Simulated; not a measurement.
# Pd3Tl3Pr3, PBE: a self-consistent calculation at fixed positions

Program: an electronic-structure code (development build), plane waves with its own PAW datasets. The cell matches entry 1523610 of the Crystallography Open Database, at 0.977 times its volume per atom.

## Input

Lengths are in Å, energies in eV and positions fractional. Keys for the starting density, mixing and convergence are left out.

```yaml
crystal:
  lattice:
    - [7.7821206, 0.0, 0.0]
    - [-3.8910603, 6.7395109, 0.0]
    - [0.0, 0.0, 3.89899719]
  atoms:
    - { symbol: Pd, position: [0.0, 0.0, 0.5], spin: 1.0 }
    - { symbol: Tl, position: [0.245, 0.0, 0.5], spin: 0.0 }
    - { symbol: Tl, position: [0.755, 0.755, 0.5], spin: 0.0 }
    - { symbol: Tl, position: [0.0, 0.245, 0.5], spin: 0.0 }
    - { symbol: Pd, position: [0.3333, 0.6667, 0.0], spin: 1.0 }
    - { symbol: Pd, position: [0.6667, 0.3333, 0.0], spin: 1.0 }
    - { symbol: Pr, position: [0.585, 0.0, 0.5], spin: 2.0 }
    - { symbol: Pr, position: [0.415, 0.415, 0.5], spin: 2.0 }
    - { symbol: Pr, position: [0.0, 0.585, 0.5], spin: 2.0 }
kpoints:
  mp_grid: { grid: [3, 3, 5], shift: [0.0, 0.0, 0.0] }
magnetization:
  spin_polarized: true
scf:
  occupations: { method: fermi_dirac }
hamiltonian:
  pseudopotentials: { kind: paw }
  xc: pbe
basis:
  ecutwfc: 420
```

## Result

- Free energy: -76030.7174 eV per cell, -8447.8575 eV per atom (its zero depends on the PAW datasets)
- Energy extrapolated to zero smearing: -76030.4051 eV per cell
- Valence electrons: 132
- k-points at the start of the run: 12
- Spin: collinear
- Total spin moment of the cell: about 6.9 μB

Electrons near each atom are the smooth valence density's integral over a sphere (radii in Å: Pd 1.40, Tl 1.40, Pr 1.40). The spheres may overlap, only waves up to 11 Å⁻¹ are summed, and the values aren't ionic charges. The spin moments are the program's own, from other spheres that don't overlap.

| Atom | Electrons | Spin moment, μB |
|---|---|---|
| Pd 1 | 20.41 | 0.02 |
| Tl 2 | 12.79 | 0.01 |
| Tl 3 | 12.79 | 0.01 |
| Tl 4 | 12.79 | 0.01 |
| Pd 5 | 17.26 | -0.04 |
| Pd 6 | 17.26 | -0.04 |
| Pr 7 | 10.71 | 2.02 |
| Pr 8 | 10.71 | 2.02 |
| Pr 9 | 10.71 | 2.02 |

Long-wave Fourier components of the smooth valence density, as its integral over the cell times exp(-iG·r), in electrons:

| h k l | d, Å | Re | Im |
|---|---|---|---|
| 1 -1 0 | 6.739 | 4.15 | 0.00 |
| 0 1 0 | 6.739 | 4.17 | 0.00 |
| 1 0 0 | 6.739 | 4.17 | 0.00 |
| 0 0 1 | 3.899 | -35.4 | 0.00 |
| 1 -2 0 | 3.891 | 23.8 | -2.56 |
| 2 -1 0 | 3.891 | 23.8 | 2.56 |
| 1 1 0 | 3.891 | 23.8 | -2.56 |
| 1 -1 1 | 3.375 | -28.9 | 0.00 |
| 1 -1 -1 | 3.375 | -28.9 | 0.00 |
| 0 1 1 | 3.375 | -28.9 | 0.00 |
| 0 1 -1 | 3.375 | -28.9 | 0.00 |
| 1 0 1 | 3.375 | -28.9 | 0.00 |
| 1 0 -1 | 3.375 | -28.9 | 0.00 |
| 2 -2 0 | 3.370 | 5.18 | 0.00 |

This state isn't known to be the ground state. An open f shell has many self-consistent states, and a run often ends in a higher one.
